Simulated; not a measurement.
# Ru4H2Ni, PBE: a self-consistent calculation at fixed positions

Program: an electronic-structure code (development build), plane waves with its own PAW datasets. The cell is a crystal's, with a point defect. It was generated, and needn't be a real material.

## Input

Lengths are in Å, energies in eV and positions fractional. Keys for the starting density, mixing and convergence are left out.

```yaml
crystal:
  lattice:
    - [4.502386, 2.619016, 0.028102]
    - [-1.505125, 2.626515, 0.001638]
    - [0.021539, 0.015515, 5.020305]
  atoms:
    - { symbol: Ru, position: [0.338695, 0.045339, 0.813674] }
    - { symbol: Ru, position: [0.775999, 0.463116, 0.776305] }
    - { symbol: Ru, position: [0.190182, 0.484546, 0.19468] }
    - { symbol: Ru, position: [0.646642, 0.977777, 0.256106] }
    - { symbol: H, position: [0.994625, 0.008061, 0.029238] }
    - { symbol: H, position: [0.510988, 0.501374, 0.007941] }
    - { symbol: Ni, position: [0.460878, 0.445857, 0.509917] }
kpoints:
  mp_grid: { grid: [4, 6, 4], shift: [0.0, 0.0, 0.5] }
magnetization:
  spin_polarized: false
scf:
  occupations: { method: fermi_dirac }
  lower_state_search: "off"
hamiltonian:
  pseudopotentials: { kind: paw }
  xc: pbe
total_charge: -1
basis:
  ecutwfc: 420
```

## Result

- Free energy: -29360.1224 eV per cell, -4194.3032 eV per atom (its zero depends on the PAW datasets)
- Energy extrapolated to zero smearing: -29359.9759 eV per cell
- Valence electrons: 85
- k-points at the start of the run: 48
- Spin: not polarised

Electrons near each atom are the smooth valence density's integral over a sphere (radii in Å: Ru 1.40, H 0.66, Ni 1.38). The spheres may overlap, only waves up to 11 Å⁻¹ are summed, and the values aren't ionic charges.

| Atom | Electrons |
|---|---|
| Ru 1 | 15.79 |
| Ru 2 | 15.40 |
| Ru 3 | 15.54 |
| Ru 4 | 15.52 |
| H 5 | 0.64 |
| H 6 | 0.73 |
| Ni 7 | 19.82 |

Long-wave Fourier components of the smooth valence density, as its integral over the cell times exp(-iG·r), in electrons:

| h k l | d, Å | Re | Im |
|---|---|---|---|
| 1 0 0 | 5.208 | -23.8 | -3.79 |
| 0 0 1 | 5.020 | -3.18 | 0.39 |
| 1 0 1 | 3.634 | 11.0 | -3.89 |
| 1 0 -1 | 3.595 | 16.6 | -0.38 |
| 0 1 0 | 3.027 | -13.0 | -9.20 |
| 1 1 0 | 2.625 | -3.87 | 6.40 |
| 1 -1 0 | 2.610 | 1.85 | -1.63 |
| 2 0 0 | 2.604 | -7.76 | 2.31 |
| 0 1 1 | 2.594 | 15.1 | 0.71 |
| 0 1 -1 | 2.591 | 5.72 | 4.51 |
| 0 0 2 | 2.510 | -13.9 | 2.05 |
| 1 1 1 | 2.332 | 10.6 | -3.30 |
| 2 0 1 | 2.322 | -33.7 | -6.31 |
| 1 1 -1 | 2.320 | -34.0 | -11.8 |

This state isn't known to be the ground state.
